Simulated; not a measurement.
# Na15Cl16, PBE: a self-consistent calculation at fixed positions

Program: an electronic-structure code (development build), plane waves with its own PAW datasets. The cell is a crystal's, with a point defect. It was generated, and needn't be a real material.

## Input

Lengths are in Å, energies in eV and positions fractional. Keys for the starting density, mixing and convergence are left out.

```yaml
crystal:
  lattice:
    - [-5.71332554, 5.71332554, 5.71332554]
    - [5.71332554, -5.71332554, 5.71332554]
    - [5.71332554, 5.71332554, -5.71332554]
  atoms:
    - { symbol: Na, position: [0.0, 0.25, 0.75] }
    - { symbol: Na, position: [0.0, 0.5, 0.5] }
    - { symbol: Na, position: [0.0, 0.75, 0.25] }
    - { symbol: Na, position: [0.25, 0.0, 0.75] }
    - { symbol: Na, position: [0.25, 0.25, 0.5] }
    - { symbol: Na, position: [0.25, 0.5, 0.25] }
    - { symbol: Na, position: [0.25, 0.75, 0.0] }
    - { symbol: Na, position: [0.5, 0.0, 0.5] }
    - { symbol: Na, position: [0.5, 0.25, 0.25] }
    - { symbol: Na, position: [0.5, 0.5, 0.0] }
    - { symbol: Na, position: [0.5, 0.75, 0.75] }
    - { symbol: Na, position: [0.75, 0.0, 0.25] }
    - { symbol: Na, position: [0.75, 0.25, 0.0] }
    - { symbol: Na, position: [0.75, 0.5, 0.75] }
    - { symbol: Na, position: [0.75, 0.75, 0.5] }
    - { symbol: Cl, position: [0.5, 0.5, 0.5] }
    - { symbol: Cl, position: [0.5, 0.75, 0.25] }
    - { symbol: Cl, position: [0.5, 0.0, 0.0] }
    - { symbol: Cl, position: [0.5, 0.25, 0.75] }
    - { symbol: Cl, position: [0.75, 0.5, 0.25] }
    - { symbol: Cl, position: [0.75, 0.75, 0.0], spin: 0.1667 }
    - { symbol: Cl, position: [0.75, 0.0, 0.75], spin: 0.1667 }
    - { symbol: Cl, position: [0.75, 0.25, 0.5] }
    - { symbol: Cl, position: [0.0, 0.5, 0.0] }
    - { symbol: Cl, position: [0.0, 0.75, 0.75], spin: 0.1667 }
    - { symbol: Cl, position: [0.0, 0.0, 0.5] }
    - { symbol: Cl, position: [0.0, 0.25, 0.25], spin: 0.1667 }
    - { symbol: Cl, position: [0.25, 0.5, 0.75] }
    - { symbol: Cl, position: [0.25, 0.75, 0.5] }
    - { symbol: Cl, position: [0.25, 0.0, 0.25], spin: 0.1667 }
    - { symbol: Cl, position: [0.25, 0.25, 0.0], spin: 0.1667 }
kpoints:
  mp_grid: { grid: [3, 3, 3], shift: [0.0, 0.0, 0.0] }
magnetization:
  spin_polarized: true
scf:
  occupations: { method: fermi_dirac, width: 0.0153 }
hamiltonian:
  pseudopotentials: { kind: paw }
  xc: pbe
basis:
  ecutwfc: 420
```

## Result

- Free energy: -39621.4576 eV per cell, -1278.1115 eV per atom (its zero depends on the PAW datasets)
- Energy extrapolated to zero smearing: -39621.4459 eV per cell
- Valence electrons: 247
- k-points at the start of the run: 4
- Spin: collinear

Electrons near each atom are the smooth valence density's integral over a sphere (radii in Å: Na 1.40, Cl 1.28). The spheres may overlap, only waves up to 11 Å⁻¹ are summed, and the values aren't ionic charges. The spin moments are the program's own, from other spheres that don't overlap.

| Atom | Electrons | Spin moment, μB |
|---|---|---|
| Na 1 | 8.22 | 0.00 |
| Na 2 | 8.23 | 0.00 |
| Na 3 | 8.22 | 0.00 |
| Na 4 | 8.22 | 0.00 |
| Na 5 | 8.22 | 0.00 |
| Na 6 | 8.22 | 0.00 |
| Na 7 | 8.22 | 0.00 |
| Na 8 | 8.23 | 0.00 |
| Na 9 | 8.22 | 0.00 |
| Na 10 | 8.23 | 0.00 |
| Na 11 | 8.22 | 0.00 |
| Na 12 | 8.22 | 0.00 |
| Na 13 | 8.22 | 0.00 |
| Na 14 | 8.22 | 0.00 |
| Na 15 | 8.22 | 0.00 |
| Cl 16 | 6.23 | 0.02 |
| Cl 17 | 6.23 | 0.02 |
| Cl 18 | 6.23 | 0.02 |
| Cl 19 | 6.23 | 0.02 |
| Cl 20 | 6.23 | 0.02 |
| Cl 21 | 6.18 | 0.11 |
| Cl 22 | 6.18 | 0.11 |
| Cl 23 | 6.23 | 0.02 |
| Cl 24 | 6.23 | 0.02 |
| Cl 25 | 6.18 | 0.11 |
| Cl 26 | 6.23 | 0.02 |
| Cl 27 | 6.18 | 0.11 |
| Cl 28 | 6.23 | 0.02 |
| Cl 29 | 6.23 | 0.02 |
| Cl 30 | 6.18 | 0.11 |
| Cl 31 | 6.18 | 0.11 |

Long-wave Fourier components of the smooth valence density, as its integral over the cell times exp(-iG·r), in electrons:

| h k l | d, Å | Re | Im |
|---|---|---|---|
| 0 0 1 | 8.080 | -8.33 | 0.00 |
| 0 1 0 | 8.080 | -8.33 | 0.00 |
| 0 1 -1 | 8.080 | -8.33 | 0.00 |
| 1 0 0 | 8.080 | -8.33 | 0.00 |
| 1 0 -1 | 8.080 | -8.33 | 0.00 |
| 1 -1 0 | 8.080 | -8.33 | 0.00 |
| 1 1 -1 | 5.713 | -7.92 | 0.00 |
| 1 -1 1 | 5.713 | -7.92 | 0.00 |
| 1 -1 -1 | 5.713 | -7.92 | 0.00 |
| 0 1 1 | 4.665 | -7.59 | 0.00 |
| 0 1 -2 | 4.665 | -7.59 | 0.00 |
| 0 2 -1 | 4.665 | -7.59 | 0.00 |
| 1 0 1 | 4.665 | -7.59 | 0.00 |
| 1 0 -2 | 4.665 | -7.59 | 0.00 |

This state isn't known to be the ground state.
